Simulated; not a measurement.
# P2Sr2Ag2, PBEsol: a self-consistent calculation at fixed positions

Program: an electronic-structure code (development build), plane waves with its own PAW datasets. The cell is strained, with displaced atoms. It was generated, and needn't be a real material.

## Input

Lengths are in Å, energies in eV and positions fractional. Keys for the starting density, mixing and convergence are left out.

```yaml
crystal:
  lattice:
    - [4.26461, -0.011861, 0.100663]
    - [-2.142577, 3.639737, 0.021127]
    - [0.187902, 0.154022, 7.986552]
  atoms:
    - { symbol: P, position: [0.326271, 0.692489, 0.242575] }
    - { symbol: P, position: [0.660301, 0.319713, 0.733525] }
    - { symbol: Sr, position: [0.003172, 0.987154, 0.002998] }
    - { symbol: Sr, position: [0.978586, 0.978292, 0.499758] }
    - { symbol: Ag, position: [0.322823, 0.671383, 0.747187] }
    - { symbol: Ag, position: [0.637056, 0.332734, 0.259996] }
kpoints:
  mp_grid: { grid: [5, 5, 3], shift: [0.5, 0.5, 0.5] }
magnetization:
  spin_polarized: false
scf:
  occupations: { method: fermi_dirac }
  lower_state_search: "off"
hamiltonian:
  pseudopotentials: { kind: paw }
  xc: pbesol
basis:
  ecutwfc: 420
```

## Result

- Free energy: -23513.3059 eV per cell, -3918.8843 eV per atom (its zero depends on the PAW datasets)
- Energy extrapolated to zero smearing: -23513.3025 eV per cell
- Valence electrons: 68
- k-points at the start of the run: 38
- Spin: not polarised

Electrons near each atom are the smooth valence density's integral over a sphere (radii in Å: P 1.39, Sr 1.40, Ag 1.40). The spheres may overlap, only waves up to 11 Å⁻¹ are summed, and the values aren't ionic charges.

| Atom | Electrons |
|---|---|
| P 1 | 4.74 |
| P 2 | 4.73 |
| Sr 3 | 8.12 |
| Sr 4 | 8.16 |
| Ag 5 | 18.38 |
| Ag 6 | 18.39 |

Long-wave Fourier components of the smooth valence density, as the integral over the cell of the density times exp(-iG·r), in electrons:

| h k l | d, Å | Re | Im |
|---|---|---|---|
| 0 0 1 | 7.975 | -1.70 | -0.16 |
| 0 0 2 | 3.988 | -23.0 | 0.24 |
| 1 -1 0 | 3.687 | -4.83 | -2.69 |
| 1 0 0 | 3.664 | -6.83 | -1.44 |
| 0 1 0 | 3.632 | -4.52 | 1.51 |
| 1 0 1 | 3.409 | 19.4 | 1.00 |
| 1 -1 1 | 3.373 | -19.8 | -2.78 |
| 0 1 1 | 3.355 | -18.9 | 0.60 |
| 1 -1 -1 | 3.320 | 20.6 | 3.52 |
| 0 1 -1 | 3.257 | 19.9 | 0.52 |
| 1 0 -1 | 3.256 | -17.6 | -4.03 |
| 1 0 2 | 2.783 | 21.4 | 1.59 |
| 0 1 2 | 2.739 | 22.1 | 0.11 |
| 1 -1 2 | 2.736 | 22.1 | 1.00 |

This state isn't known to be the ground state.
